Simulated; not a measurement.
# Au2TmIn, PBE: a self-consistent calculation at fixed positions

Program: an electronic-structure code (development build), plane waves with its own PAW datasets. The cell is strained, with displaced atoms. It was generated, and needn't be a real material.

## Input

Lengths are in Å, energies in eV and positions fractional. Keys for the starting density, mixing and convergence are left out.

```yaml
crystal:
  lattice:
    - [0.043916, 3.561803, 3.462433]
    - [3.47513, 0.070583, 3.435765]
    - [3.501113, 3.561117, 0.044601]
  atoms:
    - { symbol: Au, position: [0.267496, 0.254654, 0.214976] }
    - { symbol: Au, position: [0.693955, 0.847193, 0.723518] }
    - { symbol: Tm, position: [0.455598, 0.493565, 0.466846], spin: 2.0 }
    - { symbol: In, position: [0.898346, 0.003329, 0.043522] }
kpoints:
  mp_grid: { grid: [5, 5, 5], shift: [0.5, 0.0, 0.5] }
magnetization:
  spin_polarized: true
scf:
  occupations: { method: fermi_dirac }
hamiltonian:
  pseudopotentials: { kind: paw }
  xc: pbe
basis:
  ecutwfc: 420
```

## Result

- Free energy: -44809.7188 eV per cell, -11202.4297 eV per atom (its zero depends on the PAW datasets)
- Energy extrapolated to zero smearing: -44809.5879 eV per cell
- Valence electrons: 74
- k-points at the start of the run: 63
- Spin: collinear
- Total spin moment of the cell: about 1.4 μB

Electrons near each atom are the smooth valence density's integral over a sphere (radii in Å: Au 1.40, Tm 1.40, In 1.40). The spheres may overlap, only waves up to 11 Å⁻¹ are summed, and the values aren't ionic charges. The spin moments are the program's own, from other spheres that don't overlap.

| Atom | Electrons | Spin moment, μB |
|---|---|---|
| Au 1 | 17.97 | 0.00 |
| Au 2 | 17.97 | 0.00 |
| Tm 3 | 21.00 | 1.38 |
| In 4 | 11.59 | 0.00 |

Long-wave Fourier components of the smooth valence density, as the integral over the cell of the density times exp(-iG·r), in electrons:

| h k l | d, Å | Re | Im |
|---|---|---|---|
| 1 1 1 | 4.070 | -9.37 | -6.01 |
| 1 0 0 | 4.003 | -16.5 | -0.24 |
| 0 0 1 | 4.001 | -7.99 | -6.12 |
| 0 1 0 | 3.963 | -0.98 | -3.52 |
| 1 0 1 | 3.525 | -1.61 | 3.05 |
| 0 1 1 | 3.466 | -0.20 | 4.91 |
| 1 1 0 | 3.426 | -2.61 | 15.4 |
| 1 1 2 | 2.496 | 35.5 | 13.4 |
| 2 1 1 | 2.482 | 32.0 | 17.4 |
| 1 -1 0 | 2.447 | 33.0 | 14.0 |
| 1 2 1 | 2.442 | 33.9 | 3.70 |
| 0 1 -1 | 2.432 | 35.1 | -9.65 |
| 1 0 -1 | 2.431 | 35.4 | 4.43 |
| 2 1 2 | 2.142 | -4.42 | -7.72 |

This state isn't known to be the ground state. An open f shell has many self-consistent states, and a run often ends in a higher one.
